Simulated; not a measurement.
# Lu4P4O16, r2SCAN: a self-consistent calculation at fixed positions

Program: an electronic-structure code (development build), plane waves with its own PAW datasets. The cell is disordered. It was generated, and needn't be a real material.

## Input

Lengths are in Å, energies in eV and positions fractional. Keys for the starting density, mixing and convergence are left out.

```yaml
crystal:
  lattice:
    - [6.560045, 0.575608, 0.758121]
    - [-0.121599, 8.088273, 1.2739]
    - [-1.815278, 1.241471, 5.66466]
  atoms:
    - { symbol: Lu, position: [0.640148, 0.126156, 0.191532] }
    - { symbol: Lu, position: [0.172853, 0.01053, 0.316879] }
    - { symbol: Lu, position: [0.368258, 0.808275, 0.962901] }
    - { symbol: Lu, position: [0.767415, 0.591799, 0.453211] }
    - { symbol: P, position: [0.689189, 0.011346, 0.800342] }
    - { symbol: P, position: [0.212866, 0.364294, 0.974077] }
    - { symbol: P, position: [0.01688, 0.244635, 0.6458] }
    - { symbol: P, position: [0.412885, 0.611589, 0.66056] }
    - { symbol: O, position: [0.8724, 0.868376, 0.145752] }
    - { symbol: O, position: [0.110779, 0.698538, 0.310932] }
    - { symbol: O, position: [0.112787, 0.617103, 0.708254] }
    - { symbol: O, position: [0.294846, 0.142074, 0.896847] }
    - { symbol: O, position: [0.365463, 0.545396, 0.359997] }
    - { symbol: O, position: [0.73535, 0.657559, 0.957005] }
    - { symbol: O, position: [0.505225, 0.30628, 0.725702] }
    - { symbol: O, position: [0.326855, 0.257365, 0.443672] }
    - { symbol: O, position: [0.017347, 0.395647, 0.19746] }
    - { symbol: O, position: [0.729413, 0.432172, 0.906144] }
    - { symbol: O, position: [0.498357, 0.467756, 0.030937] }
    - { symbol: O, position: [0.009071, 0.997982, 0.899716] }
    - { symbol: O, position: [0.913954, 0.003586, 0.600854] }
    - { symbol: O, position: [0.541373, 0.368328, 0.35688] }
    - { symbol: O, position: [0.137835, 0.459129, 0.439927] }
    - { symbol: O, position: [0.009624, 0.610128, 0.966286] }
kpoints:
  mp_grid: { grid: [3, 3, 3], shift: [0.0, 0.0, 0.5] }
magnetization:
  spin_polarized: false
scf:
  occupations: { method: fermi_dirac, width: 0.0269 }
  lower_state_search: "off"
hamiltonian:
  pseudopotentials: { kind: paw }
  xc: r2scan
basis:
  ecutwfc: 500
```

## Result

- Free energy: -71058.7891 eV per cell, -2960.7829 eV per atom (its zero depends on the PAW datasets)
- Energy extrapolated to zero smearing: -71058.7721 eV per cell
- Valence electrons: 216
- k-points at the start of the run: 14
- Spin: not polarised

Electrons near each atom are the smooth valence density's integral over a sphere (radii in Å: Lu 1.40, P 1.39, O 0.95). The spheres may overlap, only waves up to 11 Å⁻¹ are summed, and the values aren't ionic charges.

| Atom | Electrons |
|---|---|
| Lu 1 | 22.61 |
| Lu 2 | 22.64 |
| Lu 3 | 22.64 |
| Lu 4 | 22.57 |
| P 5 | 4.23 |
| P 6 | 4.37 |
| P 7 | 4.35 |
| P 8 | 4.43 |
| O 9 | 5.51 |
| O 10 | 5.44 |
| O 11 | 5.52 |
| O 12 | 5.58 |
| O 13 | 5.47 |
| O 14 | 5.38 |
| O 15 | 5.38 |
| O 16 | 5.38 |
| O 17 | 5.40 |
| O 18 | 5.38 |
| O 19 | 5.50 |
| O 20 | 5.59 |
| O 21 | 5.55 |
| O 22 | 5.43 |
| O 23 | 5.46 |
| O 24 | 5.35 |

Long-wave Fourier components of the smooth valence density, as its integral over the cell times exp(-iG·r), in electrons:

| h k l | d, Å | Re | Im |
|---|---|---|---|
| 0 1 0 | 7.566 | -0.57 | 6.51 |
| 1 0 0 | 6.445 | -4.70 | -6.93 |
| 0 1 1 | 5.580 | 10.2 | -4.63 |
| 0 0 1 | 5.554 | 8.56 | -33.3 |
| 1 1 0 | 5.352 | 9.45 | -6.33 |
| 1 0 -1 | 4.748 | -21.4 | -4.29 |
| 1 -1 0 | 4.556 | -0.45 | -30.8 |
| 1 -1 -1 | 4.442 | -14.7 | 12.3 |
| 1 1 1 | 4.026 | 17.1 | -1.18 |
| 0 2 1 | 3.871 | -34.7 | 2.44 |
| 0 1 -1 | 3.844 | 29.8 | 23.3 |
| 1 0 1 | 3.817 | -16.5 | -6.41 |
| 0 2 0 | 3.783 | 24.2 | -25.2 |
| 1 1 -1 | 3.702 | 4.25 | 0.34 |

This state isn't known to be the ground state.
